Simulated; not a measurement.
# Sb2Be2Na2, r2SCAN: a self-consistent calculation at fixed positions

Program: an electronic-structure code (development build), plane waves with its own PAW datasets. The cell is strained, with displaced atoms. It was generated, and needn't be a real material.

## Input

Lengths are in Å, energies in eV and positions fractional. Keys for the starting density, mixing and convergence are left out.

```yaml
crystal:
  lattice:
    - [4.297196, -0.017046, -0.062988]
    - [-2.16336, 3.677792, 0.036027]
    - [-0.141662, 0.011772, 9.776929]
  atoms:
    - { symbol: Sb, position: [0.34366, 0.645245, 0.242044] }
    - { symbol: Sb, position: [0.671359, 0.358186, 0.746507] }
    - { symbol: Be, position: [0.32624, 0.661827, 0.759097] }
    - { symbol: Be, position: [0.637648, 0.345383, 0.245401] }
    - { symbol: Na, position: [0.982945, 0.986419, 0.986894] }
    - { symbol: Na, position: [0.006207, 0.014872, 0.508494] }
kpoints:
  mp_grid: { grid: [5, 5, 2], shift: [0.0, 0.0, 0.0] }
magnetization:
  spin_polarized: false
scf:
  occupations: { method: fermi_dirac, width: 0.0228 }
  lower_state_search: "off"
hamiltonian:
  pseudopotentials: { kind: paw }
  xc: r2scan
basis:
  ecutwfc: 500
```

## Result

- Free energy: -16163.3926 eV per cell, -2693.8988 eV per atom (its zero depends on the PAW datasets)
- Energy extrapolated to zero smearing: -16163.3925 eV per cell
- Valence electrons: 52
- k-points at the start of the run: 26
- Spin: not polarised

Electrons near each atom are the smooth valence density's integral over a sphere (radii in Å: Sb 1.40, Be 1.31, Na 1.40). The spheres may overlap, only waves up to 11 Å⁻¹ are summed, and the values aren't ionic charges.

| Atom | Electrons |
|---|---|
| Sb 1 | 13.28 |
| Sb 2 | 13.27 |
| Be 3 | 1.68 |
| Be 4 | 1.73 |
| Na 5 | 8.17 |
| Na 6 | 8.16 |

Long-wave Fourier components of the smooth valence density, as the integral over the cell of the density times exp(-iG·r), in electrons:

| h k l | d, Å | Re | Im |
|---|---|---|---|
| 0 0 1 | 9.774 | 0.54 | 1.14 |
| 0 0 2 | 4.887 | -11.3 | -1.23 |
| 1 -1 0 | 3.720 | 6.29 | 0.74 |
| 1 0 0 | 3.695 | 2.58 | 0.91 |
| 0 1 0 | 3.669 | 0.43 | 0.10 |
| 1 -1 -1 | 3.508 | -17.6 | 0.40 |
| 1 0 -1 | 3.483 | 15.8 | -1.49 |
| 1 -1 1 | 3.447 | 17.2 | 0.53 |
| 0 1 1 | 3.438 | 14.2 | 2.62 |
| 0 1 -1 | 3.433 | -14.6 | 1.02 |
| 1 0 1 | 3.429 | -16.1 | 2.27 |
| 0 0 3 | 3.258 | -1.08 | 2.69 |
| 1 -1 -2 | 2.998 | 19.4 | -0.43 |
| 1 0 -2 | 2.982 | 23.2 | -1.01 |

This state isn't known to be the ground state.
